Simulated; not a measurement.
# Ca6P2Au8, a composed functional: a self-consistent calculation at fixed positions

Program: an electronic-structure code (development build), plane waves with its own PAW datasets. The cell is a slab in vacuum. It was generated, and needn't be a real material.

## Input

Lengths are in Å, energies in eV and positions fractional. Keys for the starting density, mixing and convergence are left out.

```yaml
crystal:
  lattice:
    - [7.16823, 0.0, 0.0]
    - [-0.017196, 7.538028, 0.0]
    - [0.0, 0.0, 17.438507]
  atoms:
    - { symbol: Ca, position: [0.462915, 0.466496, 0.382683] }
    - { symbol: Ca, position: [0.982038, 0.579637, 0.172747] }
    - { symbol: Ca, position: [0.979519, 0.079741, 0.174803] }
    - { symbol: Ca, position: [0.468505, 0.970764, 0.378669] }
    - { symbol: Ca, position: [0.947095, 0.045097, 0.382873] }
    - { symbol: Ca, position: [0.483357, 0.520655, 0.176288] }
    - { symbol: P, position: [0.964809, 0.561405, 0.38059] }
    - { symbol: P, position: [0.479365, 0.026918, 0.173413] }
    - { symbol: Au, position: [0.339569, 0.172597, 0.096772] }
    - { symbol: Au, position: [0.672851, 0.855757, 0.121007] }
    - { symbol: Au, position: [0.618341, 0.200095, 0.250529] }
    - { symbol: Au, position: [0.298164, 0.876704, 0.245813] }
    - { symbol: Au, position: [0.13977, 0.362601, 0.308376] }
    - { symbol: Au, position: [0.782873, 0.71056, 0.318341] }
    - { symbol: Au, position: [0.82642, 0.341766, 0.049221] }
    - { symbol: Au, position: [0.190829, 0.659823, 0.028492] }
kpoints:
  mp_grid: { grid: [3, 3, 1], shift: [0.5, 0.0, 0.0] }
magnetization:
  spin_polarized: false
scf:
  occupations: { method: fermi_dirac, width: 0.1256 }
  lower_state_search: "off"
hamiltonian:
  pseudopotentials: { kind: paw }
  xc:
    exchange: { pbe: { weight: 1.0, kappa: 0.719, mu: 0.2605 } }
    correlation: lda
basis:
  ecutwfc: 420
```

## Result

- Free energy: -119059.7490 eV per cell, -7441.2343 eV per atom (its zero depends on the PAW datasets)
- Energy extrapolated to zero smearing: -119059.4960 eV per cell
- Valence electrons: 222
- k-points at the start of the run: 5
- Spin: not polarised

Electrons near each atom are the smooth valence density's integral over a sphere (radii in Å: Ca 1.40, P 1.39, Au 1.40). The spheres may overlap, only waves up to 11 Å⁻¹ are summed, and the values aren't ionic charges.

| Atom | Electrons |
|---|---|
| Ca 1 | 8.40 |
| Ca 2 | 8.43 |
| Ca 3 | 8.44 |
| Ca 4 | 8.47 |
| Ca 5 | 8.37 |
| Ca 6 | 8.40 |
| P 7 | 5.10 |
| P 8 | 6.74 |
| Au 9 | 18.12 |
| Au 10 | 18.07 |
| Au 11 | 18.12 |
| Au 12 | 18.11 |
| Au 13 | 17.96 |
| Au 14 | 18.17 |
| Au 15 | 17.72 |
| Au 16 | 17.69 |

Long-wave Fourier components of the smooth valence density, as its integral over the cell times exp(-iG·r), in electrons:

| h k l | d, Å | Re | Im |
|---|---|---|---|
| 0 0 1 | 17.439 | 41.9 | -158 |
| 0 0 2 | 8.719 | -38.2 | -20.5 |
| 0 1 0 | 7.538 | 2.03 | -2.93 |
| 1 0 0 | 7.168 | -6.28 | -0.56 |
| 0 1 1 | 6.919 | -5.74 | -12.7 |
| 0 1 -1 | 6.919 | 0.03 | 6.92 |
| 1 0 1 | 6.630 | 3.02 | 6.16 |
| 1 0 -1 | 6.630 | -2.41 | -15.4 |
| 0 0 3 | 5.813 | 28.9 | -23.1 |
| 0 1 2 | 5.702 | -21.6 | -12.0 |
| 0 1 -2 | 5.702 | -10.8 | 12.2 |
| 1 0 2 | 5.537 | 13.6 | 7.56 |
| 1 0 -2 | 5.537 | 12.6 | -14.3 |
| 1 -1 0 | 5.200 | -20.9 | -1.13 |

This state isn't known to be the ground state.
